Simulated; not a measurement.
# H2Te6, r2SCAN: a self-consistent calculation at fixed positions

Program: an electronic-structure code (development build), plane waves with its own PAW datasets. The cell is a known structure type with other elements put in, at an estimated volume, with no exact symmetry. It was generated, and needn't be a real material.

## Input

Lengths are in Å, energies in eV and positions fractional. Keys for the starting density, mixing and convergence are left out.

```yaml
crystal:
  lattice:
    - [3.30228583, 5.7235191, 0.00272799]
    - [-3.31438198, 5.73050267, -0.00875428]
    - [0.01051588, -0.00318688, 6.06573848]
  atoms:
    - { symbol: H, position: [0.97083, 0.013205, 0.979976] }
    - { symbol: H, position: [0.025318, 0.001148, 0.520833] }
    - { symbol: Te, position: [0.310178, 0.682001, 0.249559] }
    - { symbol: Te, position: [0.34496, 0.993043, 0.765719] }
    - { symbol: Te, position: [0.003973, 0.31835, 0.243474] }
    - { symbol: Te, position: [0.679137, 0.305732, 0.743107] }
    - { symbol: Te, position: [0.692069, 0.982865, 0.256112] }
    - { symbol: Te, position: [0.999733, 0.677324, 0.737433] }
kpoints:
  mp_grid: { grid: [3, 3, 3], shift: [0.5, 0.5, 0.0] }
magnetization:
  spin_polarized: false
scf:
  occupations: { method: fermi_dirac }
  lower_state_search: "off"
hamiltonian:
  pseudopotentials: { kind: paw }
  xc: r2scan
basis:
  ecutwfc: 500
```

## Result

- Free energy: -41993.0952 eV per cell, -5249.1369 eV per atom (its zero depends on the PAW datasets)
- Energy extrapolated to zero smearing: -41992.9984 eV per cell
- Valence electrons: 98
- k-points at the start of the run: 14
- Spin: not polarised

Electrons near each atom are the smooth valence density's integral over a sphere (radii in Å: H 0.66, Te 1.40). The spheres may overlap, only waves up to 11 Å⁻¹ are summed, and the values aren't ionic charges.

| Atom | Electrons |
|---|---|
| H 1 | 0.46 |
| H 2 | 0.46 |
| Te 3 | 13.78 |
| Te 4 | 13.78 |
| Te 5 | 13.78 |
| Te 6 | 13.78 |
| Te 7 | 13.78 |
| Te 8 | 13.78 |

Long-wave Fourier components of the smooth valence density, as its integral over the cell times exp(-iG·r), in electrons:

| h k l | d, Å | Re | Im |
|---|---|---|---|
| 0 0 1 | 6.066 | -0.25 | 0.12 |
| 0 1 0 | 5.735 | 6.78 | 1.40 |
| 1 1 0 | 5.727 | 3.44 | 2.37 |
| 1 0 0 | 5.724 | 5.46 | 0.77 |
| 0 1 -1 | 4.175 | -0.21 | -1.59 |
| 1 0 1 | 4.168 | -1.91 | -4.55 |
| 1 1 -1 | 4.166 | 0.50 | -1.80 |
| 1 1 1 | 4.162 | -1.84 | -3.19 |
| 0 1 1 | 4.160 | 2.35 | -0.03 |
| 1 0 -1 | 4.158 | 0.44 | 1.31 |
| 1 2 0 | 3.310 | -28.8 | -1.46 |
| 1 -1 0 | 3.308 | -29.6 | 2.02 |
| 2 1 0 | 3.304 | -27.1 | 0.89 |
| 0 0 2 | 3.033 | -54.7 | -0.55 |

This state isn't known to be the ground state.
